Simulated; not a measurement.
# Nd2Mn4Si4, PBE: a self-consistent calculation at fixed positions

Program: an electronic-structure code (development build), plane waves with its own PAW datasets. The cell matches entry 1008547 of the Crystallography Open Database, at 1.008 times its volume per atom.

## Input

Lengths are in Å, energies in eV and positions fractional. Keys for the starting density, mixing and convergence are left out.

```yaml
crystal:
  lattice:
    - [0.0, 4.00684497, 0.0]
    - [2.00342249, -2.00342249, 5.25321842]
    - [-4.00684497, 0.0, 10.50643684]
  atoms:
    - { symbol: Nd, position: [0.0, 0.0, 0.0] }
    - { symbol: Nd, position: [0.5, 0.0, 0.5] }
    - { symbol: Mn, position: [0.125, 0.25, 0.625] }
    - { symbol: Mn, position: [0.625, 0.25, 0.125] }
    - { symbol: Mn, position: [0.375, 0.75, 0.875] }
    - { symbol: Mn, position: [0.875, 0.75, 0.375] }
    - { symbol: Si, position: [0.18985, 0.3797, 0.18985] }
    - { symbol: Si, position: [0.68985, 0.3797, 0.68985] }
    - { symbol: Si, position: [0.31015, 0.6203, 0.31015] }
    - { symbol: Si, position: [0.81015, 0.6203, 0.81015] }
kpoints:
  mp_grid: { grid: [5, 5, 3], shift: [0.0, 0.0, 0.5] }
magnetization:
  spin_polarized: true
scf:
  occupations: { method: fermi_dirac }
hamiltonian:
  pseudopotentials: { kind: paw }
  xc: pbe
basis:
  ecutwfc: 420
```

## Result

- Free energy: -32806.1479 eV per cell, -3280.6148 eV per atom (its zero depends on the PAW datasets)
- Energy extrapolated to zero smearing: -32805.9741 eV per cell
- Valence electrons: 104
- k-points at the start of the run: 24
- Spin: collinear
- Total spin moment of the cell: about 1.3 μB

Electrons near each atom are the smooth valence density's integral over a sphere (radii in Å: Nd 1.40, Mn 1.40, Si 1.40). The spheres may overlap, only waves up to 11 Å⁻¹ are summed, and the values aren't ionic charges. The spin moments are the program's own, from other spheres that don't overlap.

| Atom | Electrons | Spin moment, μB |
|---|---|---|
| Nd 1 | 11.57 | -3.22 |
| Nd 2 | 11.57 | -3.22 |
| Mn 3 | 14.65 | 2.05 |
| Mn 4 | 14.65 | 2.05 |
| Mn 5 | 14.65 | 2.05 |
| Mn 6 | 14.65 | 2.05 |
| Si 7 | 3.67 | -0.07 |
| Si 8 | 3.67 | -0.07 |
| Si 9 | 3.67 | -0.07 |
| Si 10 | 3.67 | -0.07 |

Long-wave Fourier components of the smooth valence density, as its integral over the cell times exp(-iG·r), in electrons:

| h k l | d, Å | Re | Im |
|---|---|---|---|
| 0 1 2 | 5.253 | -30.9 | 0.00 |
| 0 1 0 | 3.744 | 11.5 | 0.00 |
| 0 0 2 | 3.744 | 11.5 | 0.00 |
| 1 0 1 | 3.744 | 11.5 | 0.00 |
| 1 -1 -1 | 3.744 | 11.5 | 0.00 |
| 1 0 -1 | 2.833 | -24.3 | 0.00 |
| 1 -1 1 | 2.833 | -24.3 | 0.00 |
| 0 2 2 | 2.637 | 12.8 | 0.00 |
| 0 1 4 | 2.637 | 12.7 | 0.00 |
| 1 1 3 | 2.637 | 12.7 | 0.00 |
| 1 -2 -3 | 2.637 | 12.7 | 0.00 |
| 0 2 4 | 2.627 | 45.8 | 0.00 |
| 1 1 1 | 2.494 | 46.5 | 0.00 |
| 1 -2 -1 | 2.494 | 46.5 | 0.00 |

This state isn't known to be the ground state. An open f shell has many self-consistent states, and a run often ends in a higher one.
